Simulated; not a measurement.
# F2H, PBE: a self-consistent calculation at fixed positions

Program: an electronic-structure code (development build), plane waves with its own PAW datasets. The cell is a known structure type with other elements put in, then strained and with its atoms displaced. It was generated, and needn't be a real material.

## Input

Lengths are in Å, energies in eV and positions fractional. Keys for the starting density, mixing and convergence are left out.

```yaml
crystal:
  lattice:
    - [-0.03753, 2.346404, 2.265865]
    - [2.443999, -0.074031, 2.302366]
    - [2.440804, 2.379711, -0.070837]
  atoms:
    - { symbol: F, position: [0.266883, 0.164702, 0.245639] }
    - { symbol: F, position: [0.811935, 0.708889, 0.718627] }
    - { symbol: H, position: [0.975644, 0.97516, 0.038203] }
kpoints:
  mp_grid: { grid: [7, 6, 6], shift: [0.0, 0.0, 0.5] }
magnetization:
  spin_polarized: false
scf:
  occupations: { method: fermi_dirac }
  lower_state_search: "off"
hamiltonian:
  pseudopotentials: { kind: paw }
  xc: pbe
basis:
  ecutwfc: 420
```

## Result

- Free energy: -1626.0399 eV per cell, -542.0133 eV per atom (its zero depends on the PAW datasets)
- Energy extrapolated to zero smearing: -1625.9848 eV per cell
- Valence electrons: 15
- k-points at the start of the run: 126
- Spin: not polarised

Electrons near each atom are the smooth valence density's integral over a sphere (radii in Å: F 0.96, H 0.66). The spheres may overlap, only waves up to 11 Å⁻¹ are summed, and the values aren't ionic charges.

| Atom | Electrons |
|---|---|
| F 1 | 6.43 |
| F 2 | 6.43 |
| H 3 | 0.24 |

Long-wave Fourier components of the smooth valence density, as its integral over the cell times exp(-iG·r), in electrons:

| h k l | d, Å | Re | Im |
|---|---|---|---|
| 0 1 0 | 2.805 | 1.60 | 0.59 |
| 0 0 1 | 2.802 | -0.58 | -0.18 |
| 1 0 0 | 2.746 | 1.66 | -0.29 |
| 1 1 1 | 2.690 | -1.61 | -0.50 |
| 0 1 1 | 2.461 | -7.92 | -4.62 |
| 1 0 1 | 2.398 | -8.88 | 1.21 |
| 1 1 0 | 2.318 | -8.39 | -1.22 |
| 1 -1 0 | 1.732 | 5.28 | -3.87 |
| 0 1 -1 | 1.706 | 6.11 | 1.81 |
| 1 1 2 | 1.703 | 5.93 | 2.25 |
| 1 0 -1 | 1.700 | 5.90 | -2.13 |
| 1 2 1 | 1.675 | 4.75 | 3.61 |
| 2 1 1 | 1.630 | 5.74 | 0.10 |
| 0 2 1 | 1.479 | -0.52 | -0.78 |

This state isn't known to be the ground state.
